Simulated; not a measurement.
# Fe4Si2O8, PBE +U: a self-consistent calculation at fixed positions

Program: an electronic-structure code (development build), plane waves with its own PAW datasets. The cell matches entry 9005823 of the Crystallography Open Database, at 1.041 times its volume per atom.

## Input

Lengths are in Å, energies in eV and positions fractional. Keys for the starting density, mixing and convergence are left out.

```yaml
crystal:
  lattice:
    - [0.0, 4.18171044, 4.18171044]
    - [4.18171044, 0.0, 4.18171044]
    - [4.18171044, 4.18171044, 0.0]
  atoms:
    - { symbol: Fe, position: [0.625, 0.625, 0.625], spin: 4.0 }
    - { symbol: Fe, position: [0.125, 0.625, 0.625], spin: 4.0 }
    - { symbol: Fe, position: [0.625, 0.625, 0.125], spin: -4.0 }
    - { symbol: Fe, position: [0.625, 0.125, 0.625], spin: -4.0 }
    - { symbol: Si, position: [0.0, 0.0, 0.0], spin: 0.0 }
    - { symbol: Si, position: [0.25, 0.25, 0.25], spin: 0.0 }
    - { symbol: O, position: [0.3658, 0.3658, 0.3658], spin: 0.0 }
    - { symbol: O, position: [0.3474, 0.8842, 0.8842], spin: 0.0 }
    - { symbol: O, position: [0.3658, 0.3658, 0.9026], spin: 0.0 }
    - { symbol: O, position: [0.8842, 0.3474, 0.8842], spin: 0.0 }
    - { symbol: O, position: [0.9026, 0.3658, 0.3658], spin: 0.0 }
    - { symbol: O, position: [0.8842, 0.8842, 0.8842], spin: 0.0 }
    - { symbol: O, position: [0.3658, 0.9026, 0.3658], spin: 0.0 }
    - { symbol: O, position: [0.8842, 0.8842, 0.3474], spin: 0.0 }
kpoints:
  mp_grid: { grid: [4, 4, 4], shift: [0.0, 0.0, 0.0] }
magnetization:
  spin_polarized: true
scf:
  occupations: { method: fermi_dirac, width: 0.0466 }
hamiltonian:
  pseudopotentials: { kind: paw }
  xc: pbe
  hubbard: { projectors: atomic, sites: [{ species: Fe, l: d, u_eff: 6.79 }] }
basis:
  ecutwfc: 420
```

## Result

- Free energy: -23729.5500 eV per cell, -1694.9679 eV per atom (its zero depends on the PAW datasets)
- Energy extrapolated to zero smearing: -23729.5500 eV per cell
- Valence electrons: 120
- k-points at the start of the run: 18
- Spin: collinear
- Total spin moment of the cell: about 0.0 μB

Electrons near each atom are the smooth valence density's integral over a sphere (radii in Å: Fe 1.40, Si 1.40, O 0.95). The spheres may overlap, only waves up to 11 Å⁻¹ are summed, and the values aren't ionic charges. The spin moments are the program's own, from other spheres that don't overlap.

| Atom | Electrons | Spin moment, μB |
|---|---|---|
| Fe 1 | 15.27 | 3.53 |
| Fe 2 | 15.27 | 3.53 |
| Fe 3 | 15.27 | -3.53 |
| Fe 4 | 15.27 | -3.53 |
| Si 5 | 6.38 | 0.00 |
| Si 6 | 6.38 | 0.00 |
| O 7 | 5.83 | -0.02 |
| O 8 | 5.83 | -0.02 |
| O 9 | 5.83 | 0.02 |
| O 10 | 5.83 | 0.02 |
| O 11 | 5.83 | -0.02 |
| O 12 | 5.83 | -0.02 |
| O 13 | 5.83 | 0.02 |
| O 14 | 5.83 | 0.02 |

Long-wave Fourier components of the smooth valence density, as its integral over the cell times exp(-iG·r), in electrons:

| h k l | d, Å | Re | Im |
|---|---|---|---|
| 0 0 1 | 4.829 | -14.4 | 14.4 |
| 0 1 0 | 4.829 | -14.4 | 14.4 |
| 1 0 0 | 4.829 | -14.4 | 14.4 |
| 1 1 1 | 4.829 | -14.4 | -14.4 |
| 0 1 -1 | 2.957 | 2.31 | 0.00 |
| 1 0 -1 | 2.957 | 2.32 | 0.00 |
| 1 1 2 | 2.957 | 2.32 | 0.00 |
| 1 -1 0 | 2.957 | 2.32 | 0.00 |
| 1 2 1 | 2.957 | 2.32 | 0.00 |
| 2 1 1 | 2.957 | 2.31 | 0.00 |
| 0 1 2 | 2.522 | 15.5 | 15.5 |
| 0 2 1 | 2.522 | 15.5 | 15.5 |
| 1 0 2 | 2.522 | 15.5 | 15.5 |
| 1 1 -1 | 2.522 | 15.5 | -15.5 |

This state isn't known to be the ground state.
